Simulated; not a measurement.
# Cu, PBE: a self-consistent calculation at fixed positions

Program: an electronic-structure code (development build), plane waves with its own PAW datasets. The system is an isolated atom, molecule or cluster in a periodic box.

## Input

Lengths are in Å, energies in eV and positions fractional. Keys for the starting density, mixing and convergence are left out.

```yaml
crystal:
  lattice:
    - [8.299683, 0.0, 0.0]
    - [0.0, 7.076485, 0.0]
    - [0.0, 0.0, 9.465682]
  atoms:
    - { symbol: Cu, position: [0.245885, 0.923933, 0.772218] }
kpoints:
  mp_grid: { grid: [1, 1, 1], shift: [0.0, 0.0, 0.0] }
magnetization:
  spin_polarized: false
scf:
  occupations: { method: fermi_dirac }
  lower_state_search: "off"
hamiltonian:
  pseudopotentials: { kind: paw }
  xc: pbe
basis:
  ecutwfc: 420
```

## Result

- Free energy: -6621.5988 eV per cell, -6621.5988 eV per atom (its zero depends on the PAW datasets)
- Energy extrapolated to zero smearing: -6621.5157 eV per cell
- Valence electrons: 19
- k-points at the start of the run: 1
- Spin: not polarised

Electrons near each atom are the smooth valence density's integral over a sphere (radii in Å: Cu 1.40). The spheres may overlap, only waves up to 11 Å⁻¹ are summed, and the values aren't ionic charges.

| Atom | Electrons |
|---|---|
| Cu 1 | 17.89 |

Long-wave Fourier components of the smooth valence density, as its integral over the cell times exp(-iG·r), in electrons:

| h k l | d, Å | Re | Im |
|---|---|---|---|
| 0 0 1 | 9.466 | 2.56 | 18.2 |
| 1 0 0 | 8.300 | 0.47 | -18.2 |
| 0 1 0 | 7.077 | 15.9 | 8.24 |
| 1 0 1 | 6.240 | 17.5 | -2.00 |
| 1 0 -1 | 6.240 | -17.4 | -2.91 |
| 0 1 1 | 5.668 | -5.78 | 16.4 |
| 0 1 -1 | 5.668 | 10.1 | -14.2 |
| 1 1 0 | 5.385 | 8.33 | -15.1 |
| 1 -1 0 | 5.385 | -7.54 | -15.5 |
| 0 0 2 | 4.733 | -16.2 | 4.64 |
| 1 1 1 | 4.681 | 15.7 | 5.98 |
| 1 1 -1 | 4.681 | -13.4 | -10.1 |
| 1 -1 1 | 4.681 | 13.9 | -9.37 |
| 1 -1 -1 | 4.681 | -16.0 | 5.16 |

This state isn't known to be the ground state.
